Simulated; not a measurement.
# BaB2, r2SCAN: a self-consistent calculation at fixed positions

Program: an electronic-structure code (development build), plane waves with its own PAW datasets. The cell is a known structure type with other elements put in, at an estimated volume. It was generated, and needn't be a real material.

## Input

Lengths are in Å, energies in eV and positions fractional. Keys for the starting density, mixing and convergence are left out.

```yaml
crystal:
  lattice:
    - [1.843612, 3.19323, 0.0]
    - [-1.843612, 3.19323, 0.0]
    - [0.0, 0.0, 4.204378]
  atoms:
    - { symbol: Ba, position: [0.0, 0.0, 0.0] }
    - { symbol: B, position: [0.3333, 0.3334, 0.5] }
    - { symbol: B, position: [0.6666, 0.6667, 0.5] }
kpoints:
  mp_grid: { grid: [6, 6, 4], shift: [0.0, 0.0, 0.0] }
magnetization:
  spin_polarized: false
scf:
  occupations: { method: fermi_dirac }
  lower_state_search: "off"
hamiltonian:
  pseudopotentials: { kind: paw }
  xc: r2scan
basis:
  ecutwfc: 500
```

## Result

- Free energy: -6275.6762 eV per cell, -2091.8921 eV per atom (its zero depends on the PAW datasets)
- Energy extrapolated to zero smearing: -6275.6489 eV per cell
- Valence electrons: 16
- k-points at the start of the run: 39
- Spin: not polarised

Electrons near each atom are the smooth valence density's integral over a sphere (radii in Å: Ba 1.40, B 1.15). The spheres may overlap, only waves up to 11 Å⁻¹ are summed, and the values aren't ionic charges.

| Atom | Electrons |
|---|---|
| Ba 1 | 7.53 |
| B 2 | 2.52 |
| B 3 | 2.52 |

Long-wave Fourier components of the smooth valence density, as its integral over the cell times exp(-iG·r), in electrons:

| h k l | d, Å | Re | Im |
|---|---|---|---|
| 0 0 1 | 4.204 | 1.41 | 0.00 |
| 1 1 0 | 3.193 | 2.34 | 0.00 |
| 0 1 0 | 3.193 | 2.34 | 0.00 |
| 1 0 0 | 3.193 | 2.34 | 0.00 |
| 1 1 1 | 2.543 | 3.37 | 0.00 |
| 1 1 -1 | 2.543 | 3.37 | 0.00 |
| 0 1 1 | 2.543 | 3.37 | 0.00 |
| 0 1 -1 | 2.543 | 3.37 | 0.00 |
| 1 0 1 | 2.543 | 3.37 | 0.00 |
| 1 0 -1 | 2.543 | 3.37 | 0.00 |
| 0 0 2 | 2.102 | 2.15 | 0.00 |
| 1 2 0 | 1.844 | 0.92 | 0.00 |
| 2 1 0 | 1.844 | 0.92 | 0.00 |
| 1 -1 0 | 1.844 | 0.92 | 0.00 |

This state isn't known to be the ground state.
